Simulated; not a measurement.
# Gd2SO2, r2SCAN: a self-consistent calculation at fixed positions

Program: an electronic-structure code (development build), plane waves with its own PAW datasets. The cell is a known structure type with other elements put in, at an estimated volume. It was generated, and needn't be a real material.

## Input

Lengths are in Å, energies in eV and positions fractional. Keys for the starting density, mixing and convergence are left out.

```yaml
crystal:
  lattice:
    - [3.920005, 0.0, 0.0]
    - [-1.960003, 3.394827, 0.0]
    - [0.0, 0.0, 6.83987]
  atoms:
    - { symbol: Gd, position: [0.3333, 0.6667, 0.29] }
    - { symbol: Gd, position: [0.6667, 0.3333, 0.71] }
    - { symbol: S, position: [0.0, 0.0, 0.0] }
    - { symbol: O, position: [0.3333, 0.6667, 0.64] }
    - { symbol: O, position: [0.6667, 0.3333, 0.36] }
kpoints:
  mp_grid: { grid: [5, 5, 3], shift: [0.0, 0.0, 0.0] }
magnetization:
  spin_polarized: false
scf:
  occupations: { method: gaussian, width: 0.1147 }
  lower_state_search: standard
hamiltonian:
  pseudopotentials: { kind: paw }
  xc: r2scan
basis:
  ecutwfc: 500
```

## Result

- Free energy: -20729.5085 eV per cell, -4145.9017 eV per atom (its zero depends on the PAW datasets)
- Energy extrapolated to zero smearing: -20729.4666 eV per cell
- Valence electrons: 54
- k-points at the start of the run: 38 (the crystal's symmetry wasn't imposed)
- Spin: not polarised

Electrons near each atom are the smooth valence density's integral over a sphere (radii in Å: Gd 1.40, S 1.32, O 0.95). The spheres may overlap, only waves up to 11 Å⁻¹ are summed, and the values aren't ionic charges.

| Atom | Electrons |
|---|---|
| Gd 1 | 15.77 |
| Gd 2 | 15.77 |
| S 3 | 5.33 |
| O 4 | 5.71 |
| O 5 | 5.71 |

Long-wave Fourier components of the smooth valence density, as its integral over the cell times exp(-iG·r), in electrons:

| h k l | d, Å | Re | Im |
|---|---|---|---|
| 0 0 1 | 6.840 | -9.90 | 0.00 |
| 0 0 2 | 3.420 | -18.8 | 0.00 |
| 0 1 0 | 3.395 | -13.3 | 0.00 |
| 1 -1 0 | 3.395 | -13.3 | 0.00 |
| 1 0 0 | 3.395 | -13.3 | 0.00 |
| 0 1 1 | 3.041 | 20.0 | 0.00 |
| 0 1 -1 | 3.041 | -3.21 | 0.00 |
| 1 -1 1 | 3.041 | 19.9 | 0.00 |
| 1 -1 -1 | 3.041 | -3.18 | 0.00 |
| 1 0 1 | 3.041 | -3.22 | 0.00 |
| 1 0 -1 | 3.041 | 20.0 | 0.00 |
| 0 1 2 | 2.409 | 9.08 | 0.00 |
| 0 1 -2 | 2.409 | 10.2 | 0.00 |
| 1 -1 2 | 2.409 | 9.10 | 0.00 |

This state isn't known to be the ground state.
